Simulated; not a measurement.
# YOs2Al2, r2SCAN: a self-consistent calculation at fixed positions

Program: an electronic-structure code (development build), plane waves with its own PAW datasets. The cell is a known structure type with other elements put in, at an estimated volume. It was generated, and needn't be a real material.

## Input

Lengths are in Å, energies in eV and positions fractional. Keys for the starting density, mixing and convergence are left out.

```yaml
crystal:
  lattice:
    - [0.0, 4.097302, 0.0]
    - [4.097302, 0.0, 0.0]
    - [2.048651, 2.048651, -4.800761]
  atoms:
    - { symbol: "Y", position: [0.0, 0.0, 0.0] }
    - { symbol: Os, position: [0.75, 0.25, 0.5] }
    - { symbol: Os, position: [0.25, 0.75, 0.5] }
    - { symbol: Al, position: [0.375, 0.375, 0.25] }
    - { symbol: Al, position: [0.625, 0.625, 0.75] }
kpoints:
  mp_grid: { grid: [5, 5, 4], shift: [0.5, 0.5, 0.5] }
magnetization:
  spin_polarized: false
scf:
  occupations: { method: fermi_dirac }
  lower_state_search: "off"
hamiltonian:
  pseudopotentials: { kind: paw }
  xc: r2scan
basis:
  ecutwfc: 500
```

## Result

- Free energy: -27736.5280 eV per cell, -5547.3056 eV per atom (its zero depends on the PAW datasets)
- Energy extrapolated to zero smearing: -27736.4677 eV per cell
- Valence electrons: 49
- k-points at the start of the run: 30
- Spin: not polarised

Electrons near each atom are the smooth valence density's integral over a sphere (radii in Å: Y 1.40, Os 1.40, Al 1.40). The spheres may overlap, only waves up to 11 Å⁻¹ are summed, and the values aren't ionic charges.

| Atom | Electrons |
|---|---|
| Y 1 | 8.90 |
| Os 2 | 15.23 |
| Os 3 | 15.23 |
| Al 4 | 3.21 |
| Al 5 | 3.21 |

Long-wave Fourier components of the smooth valence density, as its integral over the cell times exp(-iG·r), in electrons:

| h k l | d, Å | Re | Im |
|---|---|---|---|
| 0 0 1 | 4.801 | -17.7 | 0.00 |
| 0 1 0 | 3.768 | 5.02 | 0.00 |
| 0 1 1 | 3.768 | 5.02 | 0.00 |
| 1 0 0 | 3.768 | 5.02 | 0.00 |
| 1 0 1 | 3.768 | 5.02 | 0.00 |
| 1 1 1 | 2.897 | -11.6 | 0.00 |
| 1 -1 0 | 2.897 | -11.6 | 0.00 |
| 0 1 2 | 2.522 | 4.52 | 0.00 |
| 0 1 -1 | 2.522 | 4.51 | 0.00 |
| 1 0 2 | 2.522 | 4.52 | 0.00 |
| 1 0 -1 | 2.522 | 4.51 | 0.00 |
| 1 1 0 | 2.481 | 18.5 | 0.00 |
| 1 1 2 | 2.481 | 18.5 | 0.00 |
| 1 -1 1 | 2.481 | 18.5 | 0.00 |

This state isn't known to be the ground state.
